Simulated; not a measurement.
# I2PC5H3, a composed functional +U: a self-consistent calculation at fixed positions

Program: an electronic-structure code (development build), plane waves with its own PAW datasets. The cell is a known structure type with other elements put in, at an estimated volume. It was generated, and needn't be a real material.

## Input

Lengths are in Å, energies in eV and positions fractional. Keys for the starting density, mixing and convergence are left out.

```yaml
crystal:
  lattice:
    - [-3.486502, 0.0, 3.174946]
    - [3.486502, 0.0, 3.174946]
    - [0.0, 8.716896, 3.174946]
  atoms:
    - { symbol: I, position: [0.02609, 0.02609, 0.65822] }
    - { symbol: I, position: [0.68431, 0.68431, 0.34178] }
    - { symbol: P, position: [0.7865, 0.7865, 0.0] }
    - { symbol: C, position: [0.7396, 0.7396, 0.8684] }
    - { symbol: C, position: [0.608, 0.608, 0.1316] }
    - { symbol: C, position: [0.5213, 0.5213, 0.858] }
    - { symbol: C, position: [0.3793, 0.3793, 0.142] }
    - { symbol: H, position: [0.493913, 0.493913, 0.747531] }
    - { symbol: H, position: [0.241444, 0.241444, 0.252469] }
    - { symbol: C, position: [0.342, 0.342, 0.0] }
    - { symbol: H, position: [0.169305, 0.169305, 0.0] }
kpoints:
  mp_grid: { grid: [4, 4, 2], shift: [0.5, 0.5, 0.5] }
magnetization:
  spin_polarized: false
scf:
  occupations: { method: fermi_dirac }
  lower_state_search: "off"
hamiltonian:
  pseudopotentials: { kind: paw }
  xc: { exchange: r2scan, correlation: pbe }
  hubbard:
    projectors: all-electron-ortho-atomic
    sites: [{ species: C, l: p, u_eff: 1.49 }]
basis:
  ecutwfc: 500
```

## Result

- Free energy: -17105.4147 eV per cell, -1555.0377 eV per atom (its zero depends on the PAW datasets)
- Energy extrapolated to zero smearing: -17105.4147 eV per cell
- Valence electrons: 62
- k-points at the start of the run: 10
- Spin: not polarised

Electrons near each atom are the smooth valence density's integral over a sphere (radii in Å: I 1.40, P 1.39, C 1.06, H 0.66). The spheres may overlap, only waves up to 11 Å⁻¹ are summed, and the values aren't ionic charges.

| Atom | Electrons |
|---|---|
| I 1 | 15.10 |
| I 2 | 15.10 |
| P 3 | 7.33 |
| C 4 | 4.83 |
| C 5 | 4.83 |
| C 6 | 4.56 |
| C 7 | 4.56 |
| H 8 | 0.86 |
| H 9 | 0.86 |
| C 10 | 4.64 |
| H 11 | 0.86 |

Eigenvalues of the Hubbard occupation matrices (for one spin):

- C 4 2p: 0.51 0.60 0.61
- C 5 2p: 0.51 0.60 0.61
- C 6 2p: 0.43 0.51 0.57
- C 7 2p: 0.43 0.51 0.57
- C 10 2p: 0.49 0.50 0.58

Long-wave Fourier components of the smooth valence density, as its integral over the cell times exp(-iG·r), in electrons:

| h k l | d, Å | Re | Im |
|---|---|---|---|
| 0 0 1 | 8.717 | 1.59 | 0.00 |
| 0 1 0 | 4.533 | -1.53 | 12.3 |
| 0 1 1 | 4.533 | -1.53 | 12.3 |
| 1 0 0 | 4.533 | -1.53 | 12.3 |
| 1 0 1 | 4.533 | -1.53 | 12.3 |
| 0 0 2 | 4.358 | -6.84 | 0.00 |
| 1 0 2 | 3.652 | -16.3 | -16.9 |
| 1 0 -1 | 3.652 | -16.3 | -16.9 |
| 0 1 2 | 3.652 | -16.3 | -16.9 |
| 0 1 -1 | 3.652 | -16.3 | -16.9 |
| 1 -1 0 | 3.486 | 40.3 | 0.00 |
| 1 -1 1 | 3.237 | 0.41 | 0.00 |
| 1 -1 -1 | 3.237 | 0.41 | 0.00 |
| 1 1 1 | 3.175 | -7.45 | 23.0 |

This state isn't known to be the ground state.
